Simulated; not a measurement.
# INiTe3, ωPBEh: a self-consistent calculation at fixed positions

Program: an electronic-structure code (development build), plane waves with its own PAW datasets. The cell is a known structure type with other elements put in, at an estimated volume. It was generated, and needn't be a real material.

## Input

Lengths are in Å, energies in eV and positions fractional. Keys for the starting density, mixing and convergence are left out.

```yaml
crystal:
  lattice:
    - [4.908109, 0.0, 0.0]
    - [0.0, 4.908109, 0.0]
    - [0.0, 0.0, 4.908109]
  atoms:
    - { symbol: I, position: [0.0, 0.0, 0.0] }
    - { symbol: Ni, position: [0.5, 0.5, 0.5] }
    - { symbol: Te, position: [0.5, 0.5, 0.0] }
    - { symbol: Te, position: [0.0, 0.5, 0.5] }
    - { symbol: Te, position: [0.5, 0.0, 0.5] }
kpoints:
  mp_grid: { grid: [2, 2, 2], shift: [0, 0, 0] }
magnetization:
  spin_polarized: false
scf:
  occupations: { method: gaussian, width: 0.0894 }
hamiltonian:
  pseudopotentials: { kind: paw }
  xc: wpbeh
basis:
  ecutwfc: 420
```

## Result

The hybrid ran on the mesh above. Its free energy and density were then corrected to a 4×4×4 mesh, by adding the change that a PBE run showed between the two meshes.

- Free energy: -34292.2200 eV per cell, -6858.4440 eV per atom (its zero depends on the PAW datasets)
- Valence electrons: 83
- k-points at the start of the run: 4
- Spin: not polarised

Electrons near each atom are the smooth valence density's integral over a sphere (radii in Å: I 1.40, Ni 1.38, Te 1.40). The spheres may overlap, only waves up to 11 Å⁻¹ are summed, and the values aren't ionic charges.

| Atom | Electrons |
|---|---|
| I 1 | 14.95 |
| Ni 2 | 18.32 |
| Te 3 | 14.09 |
| Te 4 | 14.09 |
| Te 5 | 14.09 |

Long-wave Fourier components of the smooth valence density, as its integral over the cell times exp(-iG·r), in electrons:

| h k l | d, Å | Re | Im |
|---|---|---|---|
| 0 0 1 | 4.908 | -15.1 | 0.00 |
| 0 1 0 | 4.908 | -15.1 | 0.00 |
| 1 0 0 | 4.908 | -15.1 | 0.00 |
| 0 1 1 | 3.471 | 15.4 | 0.00 |
| 0 1 -1 | 3.471 | 15.4 | 0.00 |
| 1 0 1 | 3.471 | 15.4 | 0.00 |
| 1 0 -1 | 3.471 | 15.4 | 0.00 |
| 1 1 0 | 3.471 | 15.4 | 0.00 |
| 1 -1 0 | 3.471 | 15.4 | 0.00 |
| 1 1 1 | 2.834 | 22.8 | 0.00 |
| 1 1 -1 | 2.834 | 22.8 | 0.00 |
| 1 -1 1 | 2.834 | 22.8 | 0.00 |
| 1 -1 -1 | 2.834 | 22.8 | 0.00 |
| 0 0 2 | 2.454 | 43.5 | 0.00 |

This state isn't known to be the ground state.
